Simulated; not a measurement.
# TeRb2Cl6, r2SCAN: a self-consistent calculation at fixed positions

Program: an electronic-structure code (development build), plane waves with its own PAW datasets. The cell is strained, with displaced atoms. It was generated, and needn't be a real material.

## Input

Lengths are in Å, energies in eV and positions fractional. Keys for the starting density, mixing and convergence are left out.

```yaml
crystal:
  lattice:
    - [-0.117315, 5.079123, 5.018559]
    - [5.108764, -0.036639, 4.937883]
    - [5.244084, 5.133767, -0.171959]
  atoms:
    - { symbol: Te, position: [0.995377, 0.994676, 0.010101] }
    - { symbol: Rb, position: [0.25953, 0.254475, 0.243616] }
    - { symbol: Rb, position: [0.767639, 0.748976, 0.738608] }
    - { symbol: Cl, position: [0.761681, 0.237768, 0.242922] }
    - { symbol: Cl, position: [0.232539, 0.758569, 0.25035] }
    - { symbol: Cl, position: [0.249559, 0.756686, 0.7486] }
    - { symbol: Cl, position: [0.7567, 0.252307, 0.747741] }
    - { symbol: Cl, position: [0.230016, 0.24218, 0.759988] }
    - { symbol: Cl, position: [0.759472, 0.744924, 0.245882] }
kpoints:
  mp_grid: { grid: [3, 3, 3], shift: [0.5, 0.5, 0.0] }
magnetization:
  spin_polarized: false
scf:
  occupations: { method: methfessel_paxton, width: 0.0395 }
  lower_state_search: "off"
hamiltonian:
  pseudopotentials: { kind: paw }
  xc: r2scan
basis:
  ecutwfc: 500
```

## Result

- Free energy: -20065.0659 eV per cell, -2229.4518 eV per atom (its zero depends on the PAW datasets)
- Energy extrapolated to zero smearing: -20065.0659 eV per cell
- Valence electrons: 76
- k-points at the start of the run: 14
- Spin: not polarised

Electrons near each atom are the smooth valence density's integral over a sphere (radii in Å: Te 1.40, Rb 1.40, Cl 1.28). The spheres may overlap, only waves up to 11 Å⁻¹ are summed, and the values aren't ionic charges.

| Atom | Electrons |
|---|---|
| Te 1 | 13.93 |
| Rb 2 | 7.43 |
| Rb 3 | 7.44 |
| Cl 4 | 6.22 |
| Cl 5 | 6.23 |
| Cl 6 | 6.19 |
| Cl 7 | 6.21 |
| Cl 8 | 6.24 |
| Cl 9 | 6.24 |

Long-wave Fourier components of the smooth valence density, as the integral over the cell of the density times exp(-iG·r), in electrons:

| h k l | d, Å | Re | Im |
|---|---|---|---|
| 0 0 1 | 6.074 | 13.8 | -0.76 |
| 1 0 0 | 5.987 | 16.2 | 0.41 |
| 0 1 0 | 5.866 | 14.1 | 0.45 |
| 1 1 1 | 5.808 | 15.0 | 0.13 |
| 0 1 1 | 5.230 | 10.8 | -1.55 |
| 1 0 1 | 5.124 | 10.7 | -0.43 |
| 1 1 0 | 5.059 | 10.8 | 1.02 |
| 1 0 -1 | 3.729 | 12.0 | -0.14 |
| 1 1 2 | 3.665 | 12.0 | -0.62 |
| 1 -1 0 | 3.655 | 12.0 | -1.02 |
| 0 1 -1 | 3.633 | 11.9 | 0.10 |
| 2 1 1 | 3.568 | 11.9 | -2.29 |
| 1 2 1 | 3.550 | 11.8 | -1.46 |
| 0 1 2 | 3.190 | 9.66 | -0.90 |

This state isn't known to be the ground state.
